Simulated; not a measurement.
# CeIn5Co, r2SCAN: a self-consistent calculation at fixed positions

Program: an electronic-structure code (development build), plane waves with its own PAW datasets. The cell is strained, with displaced atoms. It was generated, and needn't be a real material.

## Input

Lengths are in Å, energies in eV and positions fractional. Keys for the starting density, mixing and convergence are left out.

```yaml
crystal:
  lattice:
    - [4.445254, 0.036218, 0.020942]
    - [0.036218, 4.5227, 0.040887]
    - [0.034319, 0.067005, 7.50285]
  atoms:
    - { symbol: Ce, position: [0.985988, 0.021758, 0.005574] }
    - { symbol: In, position: [0.97284, 0.509584, 0.29048] }
    - { symbol: In, position: [0.546374, 0.974497, 0.311885] }
    - { symbol: In, position: [0.029077, 0.548987, 0.715001] }
    - { symbol: In, position: [0.572126, 0.981559, 0.747839] }
    - { symbol: Co, position: [0.031287, 0.004789, 0.497063] }
    - { symbol: In, position: [0.433059, 0.512322, 0.936838] }
kpoints:
  mp_grid: { grid: [4, 4, 3], shift: [0.0, 0.0, 0.5] }
magnetization:
  spin_polarized: false
scf:
  occupations: { method: fermi_dirac }
  lower_state_search: standard
hamiltonian:
  pseudopotentials: { kind: paw }
  xc: r2scan
basis:
  ecutwfc: 500
```

## Result

- Free energy: -39779.1662 eV per cell, -5682.7380 eV per atom (its zero depends on the PAW datasets)
- Energy extrapolated to zero smearing: -39779.0617 eV per cell
- Valence electrons: 94
- k-points at the start of the run: 26
- Spin: not polarised

Electrons near each atom are the smooth valence density's integral over a sphere (radii in Å: Ce 1.40, In 1.40, Co 1.39). The spheres may overlap, only waves up to 11 Å⁻¹ are summed, and the values aren't ionic charges.

| Atom | Electrons |
|---|---|
| Ce 1 | 9.56 |
| In 2 | 11.55 |
| In 3 | 11.59 |
| In 4 | 11.74 |
| In 5 | 11.78 |
| Co 6 | 16.56 |
| In 7 | 11.83 |

Long-wave Fourier components of the smooth valence density, as its integral over the cell times exp(-iG·r), in electrons:

| h k l | d, Å | Re | Im |
|---|---|---|---|
| 0 0 1 | 7.502 | -5.34 | 4.82 |
| 0 1 0 | 4.522 | 12.8 | 5.61 |
| 1 0 0 | 4.445 | 14.1 | 0.78 |
| 0 1 1 | 3.904 | -17.7 | -4.10 |
| 0 1 -1 | 3.842 | -13.3 | 1.82 |
| 1 0 1 | 3.839 | -12.9 | -4.89 |
| 1 0 -1 | 3.809 | -18.8 | 2.59 |
| 0 0 2 | 3.751 | -4.69 | 13.1 |
| 1 1 0 | 3.196 | -5.23 | 6.16 |
| 1 -1 0 | 3.145 | -4.82 | 7.63 |
| 1 1 1 | 2.960 | -2.08 | 6.89 |
| 1 1 -1 | 2.920 | 11.4 | 1.05 |
| 0 1 2 | 2.913 | 11.2 | -5.31 |
| 1 -1 -1 | 2.906 | 6.88 | 3.78 |

This state isn't known to be the ground state.
